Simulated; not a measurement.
# Rh4Si4Nb4, PBE with spin-orbit coupling: a self-consistent calculation at fixed positions

Program: an electronic-structure code (development build), plane waves with its own PAW datasets. The cell matches entry 1522283 of the Crystallography Open Database, at 0.984 times its volume per atom.

## Input

Lengths are in Å, energies in eV and positions fractional. Keys for the starting density, mixing and convergence are left out.

```yaml
crystal:
  lattice:
    - [6.341224, 0.0, 0.0]
    - [0.0, 3.722585, 0.0]
    - [0.0, 0.0, 7.243278]
  atoms:
    - { symbol: Rh, position: [0.1456, 0.25, 0.5617] }
    - { symbol: Rh, position: [0.3544, 0.75, 0.0617] }
    - { symbol: Rh, position: [0.6456, 0.25, 0.9383] }
    - { symbol: Rh, position: [0.8544, 0.75, 0.4383] }
    - { symbol: Si, position: [0.7693, 0.25, 0.6284] }
    - { symbol: Si, position: [0.7307, 0.75, 0.1284] }
    - { symbol: Si, position: [0.2693, 0.25, 0.8716] }
    - { symbol: Si, position: [0.2307, 0.75, 0.3716] }
    - { symbol: Nb, position: [0.0257, 0.25, 0.1735] }
    - { symbol: Nb, position: [0.4743, 0.75, 0.6735] }
    - { symbol: Nb, position: [0.5257, 0.25, 0.3265] }
    - { symbol: Nb, position: [0.9743, 0.75, 0.8265] }
kpoints:
  mp_grid: { grid: [3, 5, 3], shift: [0.5, 0.0, 0.5] }
magnetization:
  noncollinear: true
  spin_orbit: true
scf:
  occupations: { method: fermi_dirac }
hamiltonian:
  pseudopotentials: { kind: paw_fr }
  xc: pbe
basis:
  ecutwfc: 420
```

## Result

- Free energy: -46385.5780 eV per cell, -3865.4648 eV per atom (its zero depends on the PAW datasets)
- Energy extrapolated to zero smearing: -46385.5122 eV per cell
- Valence electrons: 136
- k-points at the start of the run: 12
- Spin: spinor wavefunctions, with every site's spin moment under 0.01 μB

Electrons near each atom are the smooth valence density's integral over a sphere (radii in Å: Rh 1.40, Si 1.40, Nb 1.40). The spheres may overlap, only waves up to 11 Å⁻¹ are summed, and the values aren't ionic charges.

| Atom | Electrons |
|---|---|
| Rh 1 | 16.76 |
| Rh 2 | 16.76 |
| Rh 3 | 16.76 |
| Rh 4 | 16.76 |
| Si 5 | 4.20 |
| Si 6 | 4.20 |
| Si 7 | 4.20 |
| Si 8 | 4.20 |
| Nb 9 | 11.40 |
| Nb 10 | 11.40 |
| Nb 11 | 11.40 |
| Nb 12 | 11.40 |

Long-wave Fourier components of the smooth valence density, as its integral over the cell times exp(-iG·r), in electrons:

| h k l | d, Å | Re | Im |
|---|---|---|---|
| 1 0 1 | 4.771 | -14.5 | 0.00 |
| 1 0 -1 | 4.771 | -14.5 | 0.00 |
| 0 0 2 | 3.622 | 16.2 | 0.00 |
| 0 1 1 | 3.311 | -4.99 | 0.00 |
| 0 1 -1 | 3.311 | 4.99 | 0.00 |
| 2 0 0 | 3.171 | 10.7 | 0.00 |
| 1 0 2 | 3.145 | -23.5 | 0.00 |
| 1 0 -2 | 3.145 | 23.5 | 0.00 |
| 1 1 1 | 2.935 | 26.0 | 0.00 |
| 1 1 -1 | 2.935 | 26.0 | 0.00 |
| 1 -1 1 | 2.935 | -26.0 | 0.00 |
| 1 -1 -1 | 2.935 | -26.0 | 0.00 |
| 2 0 1 | 2.905 | 7.21 | 0.00 |
| 2 0 -1 | 2.905 | -7.21 | 0.00 |

This state isn't known to be the ground state.
